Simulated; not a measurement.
# LaAg, LDA: a self-consistent calculation at fixed positions

Program: an electronic-structure code (development build), plane waves with its own PAW datasets. The cell is a known structure type with other elements put in, at an estimated volume. It was generated, and needn't be a real material.

## Input

Lengths are in Å, energies in eV and positions fractional. Keys for the starting density, mixing and convergence are left out.

```yaml
crystal:
  lattice:
    - [0.0, 3.020671, 3.020671]
    - [3.020671, 0.0, 3.020671]
    - [3.020671, 3.020671, 0.0]
  atoms:
    - { symbol: La, position: [0.0, 0.0, 0.0] }
    - { symbol: Ag, position: [0.5, 0.5, 0.5] }
kpoints:
  mp_grid: { grid: [5, 5, 5], shift: [0.0, 0.0, 0.0] }
magnetization:
  spin_polarized: false
scf:
  occupations: { method: fermi_dirac }
  lower_state_search: "off"
hamiltonian:
  pseudopotentials: { kind: paw }
  xc: lda
basis:
  ecutwfc: 420
```

## Result

- Free energy: -13534.2569 eV per cell, -6767.1285 eV per atom (its zero depends on the PAW datasets)
- Energy extrapolated to zero smearing: -13534.2009 eV per cell
- Valence electrons: 30
- k-points at the start of the run: 10
- Spin: not polarised

Electrons near each atom are the smooth valence density's integral over a sphere (radii in Å: La 1.40, Ag 1.40). The spheres may overlap, only waves up to 11 Å⁻¹ are summed, and the values aren't ionic charges.

| Atom | Electrons |
|---|---|
| La 1 | 8.24 |
| Ag 2 | 18.24 |

Long-wave Fourier components of the smooth valence density, as the integral over the cell of the density times exp(-iG·r), in electrons:

| h k l | d, Å | Re | Im |
|---|---|---|---|
| 0 0 1 | 3.488 | -8.91 | 0.00 |
| 0 1 0 | 3.488 | -8.91 | 0.00 |
| 1 0 0 | 3.488 | -8.91 | 0.00 |
| 1 1 1 | 3.488 | -8.91 | 0.00 |
| 0 1 1 | 3.021 | 16.7 | 0.00 |
| 1 0 1 | 3.021 | 16.7 | 0.00 |
| 1 1 0 | 3.021 | 16.7 | 0.00 |
| 1 2 1 | 2.136 | 10.8 | 0.00 |
| 2 1 1 | 2.136 | 10.8 | 0.00 |
| 0 1 -1 | 2.136 | 10.8 | 0.00 |
| 1 0 -1 | 2.136 | 10.8 | 0.00 |
| 1 1 2 | 2.136 | 10.8 | 0.00 |
| 1 -1 0 | 2.136 | 10.8 | 0.00 |
| 0 1 2 | 1.821 | -6.24 | 0.00 |

This state isn't known to be the ground state.
